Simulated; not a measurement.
# ZnCl2, PBE: a self-consistent calculation at fixed positions

Program: an electronic-structure code (development build), plane waves with its own PAW datasets. The cell is a known structure type with other elements put in, then strained and with its atoms displaced. It was generated, and needn't be a real material.

## Input

Lengths are in Å, energies in eV and positions fractional. Keys for the starting density, mixing and convergence are left out.

```yaml
crystal:
  lattice:
    - [3.594049, -0.013998, 0.013445]
    - [-1.809147, 3.16963, -0.041445]
    - [0.02209, -0.065876, 6.005053]
  atoms:
    - { symbol: Zn, position: [0.059004, 0.989706, 0.99562] }
    - { symbol: Cl, position: [0.31325, 0.635593, 0.231502] }
    - { symbol: Cl, position: [0.689385, 0.351551, 0.740866] }
kpoints:
  mp_grid: { grid: [6, 6, 3], shift: [0.0, 0.0, 0.0] }
magnetization:
  spin_polarized: false
scf:
  occupations: { method: fermi_dirac, width: 0.0436 }
  lower_state_search: "off"
hamiltonian:
  pseudopotentials: { kind: paw }
  xc: pbe
basis:
  ecutwfc: 420
```

## Result

- Free energy: -5481.1403 eV per cell, -1827.0468 eV per atom (its zero depends on the PAW datasets)
- Energy extrapolated to zero smearing: -5481.1403 eV per cell
- Valence electrons: 26
- k-points at the start of the run: 56
- Spin: not polarised

Electrons near each atom are the smooth valence density's integral over a sphere (radii in Å: Zn 1.40, Cl 1.28). The spheres may overlap, only waves up to 11 Å⁻¹ are summed, and the values aren't ionic charges.

| Atom | Electrons |
|---|---|
| Zn 1 | 11.00 |
| Cl 2 | 6.20 |
| Cl 3 | 6.18 |

Long-wave Fourier components of the smooth valence density, as its integral over the cell times exp(-iG·r), in electrons:

| h k l | d, Å | Re | Im |
|---|---|---|---|
| 0 0 1 | 6.004 | 11.0 | 0.35 |
| 0 1 0 | 3.162 | 3.83 | 0.36 |
| 1 -1 0 | 3.135 | 4.17 | -3.44 |
| 1 0 0 | 3.114 | 5.15 | -3.07 |
| 0 0 2 | 3.002 | 1.50 | -0.75 |
| 0 1 -1 | 2.823 | 2.95 | 0.54 |
| 1 -1 1 | 2.799 | 12.8 | -2.99 |
| 0 1 1 | 2.773 | 12.6 | 1.33 |
| 1 0 -1 | 2.770 | 13.0 | -3.64 |
| 1 0 1 | 2.760 | 1.78 | -3.18 |
| 1 -1 -1 | 2.759 | 1.70 | -2.86 |
| 0 1 -2 | 2.201 | 9.01 | -0.21 |
| 1 -1 2 | 2.187 | 8.43 | -2.35 |
| 1 0 -2 | 2.166 | 7.85 | -3.14 |

This state isn't known to be the ground state.
